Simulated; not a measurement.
# Sb2Cu2Se4, r2SCAN with spin-orbit coupling: a self-consistent calculation at fixed positions

Program: an electronic-structure code (development build), plane waves with its own PAW datasets. The cell is a known structure type with other elements put in, then strained and with its atoms displaced. It was generated, and needn't be a real material.

## Input

Lengths are in Å, energies in eV and positions fractional. Keys for the starting density, mixing and convergence are left out.

```yaml
crystal:
  lattice:
    - [0.09376, 5.819186, -0.08766]
    - [5.744048, 0.09376, 0.002694]
    - [2.916209, 3.044163, -5.90294]
  atoms:
    - { symbol: Sb, position: [0.474962, 0.497364, 0.022162] }
    - { symbol: Sb, position: [0.239345, 0.751033, 0.507316] }
    - { symbol: Cu, position: [0.982243, 0.991283, 0.004422], spin: 1, spin_axis: [0.40203, 0.41967, -0.81379] }
    - { symbol: Cu, position: [0.75575, 0.256259, 0.498229], spin: 1, spin_axis: [0.40203, 0.41967, -0.81379] }
    - { symbol: Se, position: [0.369765, 0.358041, 0.742053] }
    - { symbol: Se, position: [0.64319, 0.117616, 0.254732] }
    - { symbol: Se, position: [0.88184, 0.911368, 0.737514] }
    - { symbol: Se, position: [0.079512, 0.634935, 0.259302] }
kpoints:
  mp_grid: { grid: [4, 4, 3], shift: [0.5, 0.0, 0.0] }
magnetization:
  noncollinear: true
  spin_orbit: true
scf:
  occupations: { method: fermi_dirac }
hamiltonian:
  pseudopotentials: { kind: paw_fr }
  xc: r2scan
basis:
  ecutwfc: 500
```

## Result

- Free energy: -48134.4370 eV per cell, -6016.8046 eV per atom (its zero depends on the PAW datasets)
- Energy extrapolated to zero smearing: -48134.4075 eV per cell
- Valence electrons: 132
- k-points at the start of the run: 48
- Spin: spinor wavefunctions, with every site's spin moment under 0.01 μB

Electrons near each atom are the smooth valence density's integral over a sphere (radii in Å: Sb 1.40, Cu 1.40, Se 1.40). The spheres may overlap, only waves up to 11 Å⁻¹ are summed, and the values aren't ionic charges.

| Atom | Electrons |
|---|---|
| Sb 1 | 13.06 |
| Sb 2 | 13.19 |
| Cu 3 | 18.59 |
| Cu 4 | 18.60 |
| Se 5 | 15.17 |
| Se 6 | 15.19 |
| Se 7 | 15.23 |
| Se 8 | 15.24 |

Long-wave Fourier components of the smooth valence density, as the integral over the cell of the density times exp(-iG·r), in electrons:

| h k l | d, Å | Re | Im |
|---|---|---|---|
| 0 0 1 | 5.859 | -3.20 | -1.88 |
| 1 0 1 | 5.272 | 8.59 | -6.87 |
| 0 1 0 | 5.159 | 8.61 | -6.80 |
| 0 1 1 | 5.153 | 9.34 | 8.66 |
| 1 0 0 | 5.147 | 10.9 | 8.63 |
| 1 1 1 | 4.154 | 0.09 | 4.44 |
| 1 -1 0 | 4.021 | 0.61 | 0.70 |
| 1 1 2 | 3.421 | 51.2 | -47.0 |
| 1 1 0 | 3.357 | 49.0 | 49.4 |
| 1 -1 1 | 3.350 | 45.8 | 46.5 |
| 1 0 2 | 3.288 | 2.80 | 5.04 |
| 1 -1 -1 | 3.282 | 51.5 | -40.1 |
| 0 1 -1 | 3.232 | 2.95 | 3.63 |
| 0 1 2 | 3.227 | 2.83 | -2.54 |

This state isn't known to be the ground state.
